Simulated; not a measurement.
# Ag2Be4, r2SCAN: a self-consistent calculation at fixed positions

Program: an electronic-structure code (development build), plane waves with its own PAW datasets. The cell matches entry 1509229 of the Crystallography Open Database, at 1.019 times its volume per atom.

## Input

Lengths are in Å, energies in eV and positions fractional. Keys for the starting density, mixing and convergence are left out.

```yaml
crystal:
  lattice:
    - [0.0, 3.170166, 3.170166]
    - [3.170166, 0.0, 3.170166]
    - [3.170166, 3.170166, 0.0]
  atoms:
    - { symbol: Ag, position: [0.0, 0.0, 0.0] }
    - { symbol: Ag, position: [0.25, 0.25, 0.25] }
    - { symbol: Be, position: [0.625, 0.625, 0.625] }
    - { symbol: Be, position: [0.125, 0.625, 0.625] }
    - { symbol: Be, position: [0.625, 0.625, 0.125] }
    - { symbol: Be, position: [0.625, 0.125, 0.625] }
kpoints:
  mp_grid: { grid: [5, 5, 5], shift: [0.0, 0.0, 0.0] }
magnetization:
  spin_polarized: false
scf:
  occupations: { method: fermi_dirac }
  lower_state_search: "off"
hamiltonian:
  pseudopotentials: { kind: paw }
  xc: r2scan
basis:
  ecutwfc: 500
```

## Result

- Free energy: -15581.0159 eV per cell, -2596.8360 eV per atom (its zero depends on the PAW datasets)
- Energy extrapolated to zero smearing: -15580.9914 eV per cell
- Valence electrons: 46
- k-points at the start of the run: 10
- Spin: not polarised

Electrons near each atom are the smooth valence density's integral over a sphere (radii in Å: Ag 1.40, Be 1.31). The spheres may overlap, only waves up to 11 Å⁻¹ are summed, and the values aren't ionic charges.

| Atom | Electrons |
|---|---|
| Ag 1 | 18.37 |
| Ag 2 | 18.37 |
| Be 3 | 2.16 |
| Be 4 | 2.16 |
| Be 5 | 2.16 |
| Be 6 | 2.16 |

Long-wave Fourier components of the smooth valence density, as its integral over the cell times exp(-iG·r), in electrons:

| h k l | d, Å | Re | Im |
|---|---|---|---|
| 0 1 0 | 3.661 | 13.0 | -13.0 |
| 1 0 0 | 3.661 | 13.0 | -13.0 |
| 0 0 1 | 3.661 | 13.0 | -13.0 |
| 1 1 1 | 3.661 | 13.0 | 13.0 |
| 1 -1 0 | 2.242 | 19.3 | 0.00 |
| 0 1 -1 | 2.242 | 19.3 | 0.00 |
| 1 0 -1 | 2.242 | 19.3 | 0.00 |
| 1 1 2 | 2.242 | 19.3 | 0.00 |
| 1 2 1 | 2.242 | 19.3 | 0.00 |
| 2 1 1 | 2.242 | 19.3 | 0.00 |
| 0 2 1 | 1.912 | 7.75 | 7.75 |
| 1 1 -1 | 1.912 | 7.75 | -7.75 |
| 1 2 0 | 1.912 | 7.75 | 7.75 |
| 1 -1 1 | 1.912 | 7.75 | -7.75 |

This state isn't known to be the ground state.
